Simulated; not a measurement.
# TiSn7O16, PBE +U: a self-consistent calculation at fixed positions

Program: an electronic-structure code (development build), plane waves with its own PAW datasets. The cell is a crystal's, with a point defect. It was generated, and needn't be a real material.

## Input

Lengths are in Å, energies in eV and positions fractional. Keys for the starting density, mixing and convergence are left out.

```yaml
crystal:
  lattice:
    - [4.696871, 4.696871, 0.0]
    - [-4.696871, 4.696871, 0.0]
    - [0.0, 0.0, 6.19986971]
  atoms:
    - { symbol: Ti, position: [0.0, 0.0, 0.0], spin: 1.0 }
    - { symbol: Sn, position: [0.0, 0.0, 0.5] }
    - { symbol: Sn, position: [0.5, 0.5, 0.0] }
    - { symbol: Sn, position: [0.5, 0.5, 0.5] }
    - { symbol: Sn, position: [0.5, 0.0, 0.25] }
    - { symbol: Sn, position: [0.5, 0.0, 0.75] }
    - { symbol: Sn, position: [0.0, 0.5, 0.25] }
    - { symbol: Sn, position: [0.0, 0.5, 0.75] }
    - { symbol: O, position: [0.304, 0.0, 0.0] }
    - { symbol: O, position: [0.304, 0.0, 0.5] }
    - { symbol: O, position: [0.804, 0.5, 0.0] }
    - { symbol: O, position: [0.804, 0.5, 0.5] }
    - { symbol: O, position: [0.696, 0.0, 0.0] }
    - { symbol: O, position: [0.696, 0.0, 0.5] }
    - { symbol: O, position: [0.196, 0.5, 0.0] }
    - { symbol: O, position: [0.196, 0.5, 0.5] }
    - { symbol: O, position: [0.5, 0.696, 0.25] }
    - { symbol: O, position: [0.5, 0.696, 0.75] }
    - { symbol: O, position: [0.0, 0.196, 0.25] }
    - { symbol: O, position: [0.0, 0.196, 0.75] }
    - { symbol: O, position: [0.5, 0.304, 0.25] }
    - { symbol: O, position: [0.5, 0.304, 0.75] }
    - { symbol: O, position: [0.0, 0.804, 0.25] }
    - { symbol: O, position: [0.0, 0.804, 0.75] }
kpoints:
  mp_grid: { grid: [3, 3, 3], shift: [0.5, 0.5, 0.0] }
magnetization:
  spin_polarized: true
scf:
  occupations: { method: fermi_dirac }
hamiltonian:
  pseudopotentials: { kind: paw }
  xc: pbe
  hubbard:
    projectors: all-electron-ortho-atomic
    sites: [{ species: Ti, l: d, u_eff: 2.49 }]
basis:
  ecutwfc: 420
total_charge: -1
```

## Result

- Free energy: -53735.3480 eV per cell, -2238.9728 eV per atom (its zero depends on the PAW datasets)
- Energy extrapolated to zero smearing: -53735.3317 eV per cell
- Valence electrons: 207
- k-points at the start of the run: 8
- Spin: collinear

Electrons near each atom are the smooth valence density's integral over a sphere (radii in Å: Ti 1.40, Sn 1.40, O 0.95). The spheres may overlap, only waves up to 11 Å⁻¹ are summed, and the values aren't ionic charges. The spin moments are the program's own, from other spheres that don't overlap.

| Atom | Electrons | Spin moment, μB |
|---|---|---|
| Ti 1 | 11.57 | 0.65 |
| Sn 2 | 12.99 | 0.01 |
| Sn 3 | 12.99 | 0.00 |
| Sn 4 | 13.00 | 0.00 |
| Sn 5 | 13.00 | 0.00 |
| Sn 6 | 13.00 | 0.00 |
| Sn 7 | 13.00 | 0.00 |
| Sn 8 | 13.00 | 0.00 |
| O 9 | 5.82 | -0.01 |
| O 10 | 5.84 | 0.00 |
| O 11 | 5.84 | 0.00 |
| O 12 | 5.85 | 0.00 |
| O 13 | 5.82 | -0.01 |
| O 14 | 5.84 | 0.00 |
| O 15 | 5.84 | 0.00 |
| O 16 | 5.85 | 0.00 |
| O 17 | 5.84 | 0.00 |
| O 18 | 5.84 | 0.00 |
| O 19 | 5.82 | 0.00 |
| O 20 | 5.82 | 0.00 |
| O 21 | 5.84 | 0.00 |
| O 22 | 5.84 | 0.00 |
| O 23 | 5.82 | 0.00 |
| O 24 | 5.82 | 0.00 |

Eigenvalues of the Hubbard occupation matrices (spin up; spin down):

- Ti 1 3d: 0.12 0.12 0.23 0.24 0.92; 0.05 0.10 0.10 0.22 0.23

Long-wave Fourier components of the smooth valence density, as its integral over the cell times exp(-iG·r), in electrons:

| h k l | d, Å | Re | Im |
|---|---|---|---|
| 0 1 0 | 6.642 | -1.49 | 0.00 |
| 1 0 0 | 6.642 | -1.41 | 0.00 |
| 0 0 1 | 6.200 | -1.49 | 0.00 |
| 1 1 0 | 4.697 | -1.28 | 0.00 |
| 1 -1 0 | 4.697 | -1.28 | 0.00 |
| 0 1 1 | 4.532 | -1.23 | 0.00 |
| 0 1 -1 | 4.532 | -1.23 | 0.00 |
| 1 0 1 | 4.532 | -1.27 | 0.00 |
| 1 0 -1 | 4.532 | -1.27 | 0.00 |
| 1 1 1 | 3.744 | -1.08 | 0.00 |
| 1 1 -1 | 3.744 | -1.08 | 0.00 |
| 1 -1 1 | 3.744 | -1.08 | 0.00 |
| 1 -1 -1 | 3.744 | -1.08 | 0.00 |
| 0 2 0 | 3.321 | 76.7 | 0.00 |

This state isn't known to be the ground state.
